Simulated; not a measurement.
# SbMn, revPBE: a self-consistent calculation at fixed positions

Program: an electronic-structure code (development build), plane waves with its own PAW datasets. The cell is a known structure type with other elements put in, then strained and with its atoms displaced. It was generated, and needn't be a real material.

## Input

Lengths are in Å, energies in eV and positions fractional. Keys for the starting density, mixing and convergence are left out.

```yaml
crystal:
  lattice:
    - [3.387476, -0.013543, 0.010184]
    - [-0.013543, 3.391668, -0.013163]
    - [0.010184, -0.013163, 3.373686]
  atoms:
    - { symbol: Sb, position: [0.017294, 0.982806, 0.99485] }
    - { symbol: Mn, position: [0.504952, 0.51098, 0.490756] }
kpoints:
  mp_grid: { grid: [5, 5, 5], shift: [0.0, 0.5, 0.5] }
magnetization:
  spin_polarized: false
scf:
  occupations: { method: fermi_dirac }
  lower_state_search: "off"
hamiltonian:
  pseudopotentials: { kind: paw }
  xc: revpbe
basis:
  ecutwfc: 420
```

## Result

- Free energy: -10391.5562 eV per cell, -5195.7781 eV per atom (its zero depends on the PAW datasets)
- Energy extrapolated to zero smearing: -10391.5111 eV per cell
- Valence electrons: 30
- k-points at the start of the run: 63
- Spin: not polarised

Electrons near each atom are the smooth valence density's integral over a sphere (radii in Å: Sb 1.40, Mn 1.40). The spheres may overlap, only waves up to 11 Å⁻¹ are summed, and the values aren't ionic charges.

| Atom | Electrons |
|---|---|
| Sb 1 | 13.05 |
| Mn 2 | 14.21 |

Long-wave Fourier components of the smooth valence density, as its integral over the cell times exp(-iG·r), in electrons:

| h k l | d, Å | Re | Im |
|---|---|---|---|
| 0 1 0 | 3.392 | -1.47 | 1.84 |
| 1 0 0 | 3.387 | -1.49 | -0.71 |
| 0 0 1 | 3.374 | -1.43 | -0.34 |
| 1 -1 0 | 2.406 | 15.9 | -1.19 |
| 0 1 -1 | 2.401 | 15.9 | -0.59 |
| 1 0 1 | 2.397 | 16.0 | -0.30 |
| 1 1 0 | 2.387 | 15.9 | -0.89 |
| 1 0 -1 | 2.383 | 15.8 | -1.78 |
| 0 1 1 | 2.383 | 15.8 | 0.89 |
| 1 -1 1 | 1.968 | -1.70 | -1.76 |
| 1 -1 -1 | 1.950 | -1.81 | -1.25 |
| 1 1 -1 | 1.950 | -1.55 | 0.96 |
| 1 1 1 | 1.948 | -1.63 | 0.49 |
| 0 2 0 | 1.696 | 10.8 | 0.16 |

This state isn't known to be the ground state.
